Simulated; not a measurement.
# Na2O10Ge2Ta2, PBE: a self-consistent calculation at fixed positions

Program: an electronic-structure code (development build), plane waves with its own PAW datasets. The cell is a slab in vacuum. It was generated, and needn't be a real material.

## Input

Lengths are in Å, energies in eV and positions fractional. Keys for the starting density, mixing and convergence are left out.

```yaml
crystal:
  lattice:
    - [10.187091, 0.0, 0.0]
    - [0.384117, -5.456245, 0.0]
    - [0.0, 0.0, 13.516581]
  atoms:
    - { symbol: Na, position: [0.334734, 0.614198, 0.051572] }
    - { symbol: Na, position: [0.773694, 0.311383, 0.009529] }
    - { symbol: O, position: [0.621758, 0.69058, 0.240185] }
    - { symbol: O, position: [0.871025, 0.990494, 0.082228] }
    - { symbol: Ge, position: [0.031824, 0.508648, 0.182727] }
    - { symbol: Ge, position: [0.47521, 0.140963, 0.145936] }
    - { symbol: O, position: [0.667102, 0.689374, 0.046618] }
    - { symbol: O, position: [0.093564, 0.237816, 0.126449] }
    - { symbol: O, position: [0.442597, 0.251297, 0.022781] }
    - { symbol: O, position: [0.405418, 0.412546, 0.203833] }
    - { symbol: Ta, position: [0.042777, 0.980286, 0.028163] }
    - { symbol: Ta, position: [0.750206, 0.833245, 0.158714] }
    - { symbol: O, position: [0.106163, 0.768245, 0.141604] }
    - { symbol: O, position: [0.858289, 0.531777, 0.153685] }
    - { symbol: O, position: [0.404477, 0.911822, 0.186523] }
    - { symbol: O, position: [0.643516, 0.118274, 0.159011] }
kpoints:
  mp_grid: { grid: [2, 4, 1], shift: [0.0, 0.5, 0.0] }
magnetization:
  spin_polarized: false
scf:
  occupations: { method: fermi_dirac }
  lower_state_search: "off"
hamiltonian:
  pseudopotentials: { kind: paw }
  xc: pbe
basis:
  ecutwfc: 420
```

## Result

- Free energy: -37091.3315 eV per cell, -2318.2082 eV per atom (its zero depends on the PAW datasets)
- Energy extrapolated to zero smearing: -37091.0405 eV per cell
- Valence electrons: 132
- k-points at the start of the run: 4
- Spin: not polarised

Electrons near each atom are the smooth valence density's integral over a sphere (radii in Å: Na 1.40, O 0.95, Ge 1.40, Ta 1.40). The spheres may overlap, only waves up to 11 Å⁻¹ are summed, and the values aren't ionic charges.

| Atom | Electrons |
|---|---|
| Na 1 | 8.28 |
| Na 2 | 8.33 |
| O 3 | 5.47 |
| O 4 | 5.85 |
| Ge 5 | 14.28 |
| Ge 6 | 15.58 |
| O 7 | 5.55 |
| O 8 | 5.70 |
| O 9 | 5.55 |
| O 10 | 5.46 |
| Ta 11 | 11.30 |
| Ta 12 | 12.48 |
| O 13 | 5.71 |
| O 14 | 5.77 |
| O 15 | 5.69 |
| O 16 | 5.91 |

Long-wave Fourier components of the smooth valence density, as its integral over the cell times exp(-iG·r), in electrons:

| h k l | d, Å | Re | Im |
|---|---|---|---|
| 0 0 1 | 13.517 | 85.2 | -80.7 |
| 1 0 0 | 10.162 | -1.11 | 12.1 |
| 1 0 1 | 8.123 | 10.3 | 11.5 |
| 1 0 -1 | 8.123 | -3.42 | 3.51 |
| 0 0 2 | 6.758 | 1.71 | -80.9 |
| 1 0 2 | 5.627 | 12.5 | -0.98 |
| 1 0 -2 | 5.627 | 1.78 | 2.27 |
| 0 1 0 | 5.456 | 2.45 | 1.59 |
| 2 0 0 | 5.081 | 15.8 | 1.87 |
| 0 1 1 | 5.060 | 11.9 | -1.76 |
| 0 1 -1 | 5.060 | 0.40 | -5.04 |
| 1 1 0 | 4.954 | -11.5 | 13.5 |
| 2 0 1 | 4.756 | 4.83 | -9.81 |
| 2 0 -1 | 4.756 | 8.22 | 18.8 |

This state isn't known to be the ground state.
